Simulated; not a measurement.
# O6PbBi2, a composed functional: a self-consistent calculation at fixed positions

Program: an electronic-structure code (development build), plane waves with its own PAW datasets. The cell is disordered. It was generated, and needn't be a real material.

## Input

Lengths are in Å, energies in eV and positions fractional. Keys for the starting density, mixing and convergence are left out.

```yaml
crystal:
  lattice:
    - [5.758113, -0.797535, 1.120401]
    - [-0.447268, 5.08284, -1.15626]
    - [-0.813875, -0.65305, 5.231832]
  atoms:
    - { symbol: O, position: [0.058361, 0.981308, 0.820541] }
    - { symbol: O, position: [0.315974, 0.220253, 0.10413] }
    - { symbol: O, position: [0.03147, 0.369085, 0.247701] }
    - { symbol: O, position: [0.977896, 0.944494, 0.441918] }
    - { symbol: O, position: [0.219519, 0.746117, 0.488487] }
    - { symbol: O, position: [0.425629, 0.970705, 0.272411] }
    - { symbol: Pb, position: [0.826325, 0.600376, 0.992187] }
    - { symbol: Bi, position: [0.313954, 0.375761, 0.673922] }
    - { symbol: Bi, position: [0.614284, 0.978867, 0.765241] }
kpoints:
  mp_grid: { grid: [3, 4, 4], shift: [0.5, 0.0, 0.0] }
magnetization:
  spin_polarized: false
scf:
  occupations: { method: fermi_dirac }
  lower_state_search: "off"
hamiltonian:
  pseudopotentials: { kind: paw }
  xc: { exchange: { rpbe: 0.65, b88: 0.35 }, correlation: pbe }
total_charge: 1
basis:
  ecutwfc: 420
```

## Result

- Free energy: -40177.2551 eV per cell, -4464.1395 eV per atom (its zero depends on the PAW datasets)
- Energy extrapolated to zero smearing: -40177.1285 eV per cell
- Valence electrons: 79
- k-points at the start of the run: 26
- Spin: not polarised

Electrons near each atom are the smooth valence density's integral over a sphere (radii in Å: O 0.95, Pb 1.40, Bi 1.40). The spheres may overlap, only waves up to 11 Å⁻¹ are summed, and the values aren't ionic charges.

| Atom | Electrons |
|---|---|
| O 1 | 5.30 |
| O 2 | 5.24 |
| O 3 | 5.21 |
| O 4 | 5.29 |
| O 5 | 5.23 |
| O 6 | 5.24 |
| Pb 7 | 11.79 |
| Bi 8 | 12.44 |
| Bi 9 | 12.56 |

Long-wave Fourier components of the smooth valence density, as its integral over the cell times exp(-iG·r), in electrons:

| h k l | d, Å | Re | Im |
|---|---|---|---|
| 1 0 0 | 5.720 | 1.36 | -8.29 |
| 0 0 1 | 5.047 | 2.07 | 10.5 |
| 0 1 0 | 4.792 | 7.51 | -0.62 |
| 1 -1 0 | 4.237 | 5.31 | -2.15 |
| 0 1 -1 | 4.213 | -5.09 | -5.45 |
| 1 0 -1 | 3.845 | 4.10 | 20.3 |
| 1 -1 1 | 3.761 | -4.37 | -2.06 |
| 1 0 1 | 3.727 | -2.58 | 5.40 |
| 1 1 0 | 3.288 | -16.3 | 6.56 |
| 1 1 -1 | 3.114 | -1.43 | -10.9 |
| 0 1 1 | 3.025 | -5.65 | 1.17 |
| 1 -1 -1 | 2.896 | 7.99 | -16.6 |
| 2 0 0 | 2.860 | -1.36 | 5.45 |
| 2 -1 0 | 2.784 | 9.90 | -11.7 |

This state isn't known to be the ground state.
